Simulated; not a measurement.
# Sb2Be2Na, r2SCAN: a self-consistent calculation at fixed positions

Program: an electronic-structure code (development build), plane waves with its own PAW datasets. The cell is a crystal's, with a point defect. It was generated, and needn't be a real material.

## Input

Lengths are in Å, energies in eV and positions fractional. Keys for the starting density, mixing and convergence are left out.

```yaml
crystal:
  lattice:
    - [4.349887, 0.033457, 0.040759]
    - [-2.145969, 3.543356, -0.00039]
    - [0.091668, 0.051911, 9.424219]
  atoms:
    - { symbol: Sb, position: [0.244137, 0.612509, 0.237124] }
    - { symbol: Sb, position: [0.680489, 0.341019, 0.753991] }
    - { symbol: Be, position: [0.302301, 0.607967, 0.764622] }
    - { symbol: Be, position: [0.682628, 0.329286, 0.267399] }
    - { symbol: Na, position: [0.952435, 0.996602, 0.507666] }
kpoints:
  mp_grid: { grid: [5, 5, 2], shift: [0.5, 0.5, 0.5] }
magnetization:
  spin_polarized: false
scf:
  occupations: { method: fermi_dirac }
  lower_state_search: "off"
hamiltonian:
  pseudopotentials: { kind: paw }
  xc: r2scan
basis:
  ecutwfc: 500
```

## Result

- Free energy: -14672.3436 eV per cell, -2934.4687 eV per atom (its zero depends on the PAW datasets)
- Energy extrapolated to zero smearing: -14672.3025 eV per cell
- Valence electrons: 43
- k-points at the start of the run: 25
- Spin: not polarised

Electrons near each atom are the smooth valence density's integral over a sphere (radii in Å: Sb 1.40, Be 1.31, Na 1.40). The spheres may overlap, only waves up to 11 Å⁻¹ are summed, and the values aren't ionic charges.

| Atom | Electrons |
|---|---|
| Sb 1 | 13.20 |
| Sb 2 | 13.20 |
| Be 3 | 1.68 |
| Be 4 | 1.80 |
| Na 5 | 8.20 |

Long-wave Fourier components of the smooth valence density, as its integral over the cell times exp(-iG·r), in electrons:

| h k l | d, Å | Re | Im |
|---|---|---|---|
| 0 0 1 | 9.422 | -7.06 | 0.47 |
| 0 0 2 | 4.711 | -18.1 | -1.60 |
| 1 0 0 | 3.737 | 2.30 | 1.18 |
| 1 -1 0 | 3.686 | -6.45 | 0.92 |
| 0 1 0 | 3.560 | -7.04 | -1.98 |
| 1 0 1 | 3.501 | -24.5 | -7.02 |
| 1 0 -1 | 3.448 | 10.9 | 1.48 |
| 1 -1 1 | 3.445 | 7.05 | 0.51 |
| 1 -1 -1 | 3.420 | -21.6 | -3.37 |
| 0 1 1 | 3.342 | 5.85 | 2.50 |
| 0 1 -1 | 3.318 | -20.9 | -1.99 |
| 0 0 3 | 3.141 | -9.39 | 0.67 |
| 1 0 2 | 2.960 | 8.41 | 1.79 |
| 1 -1 2 | 2.918 | 18.7 | 2.75 |

This state isn't known to be the ground state.
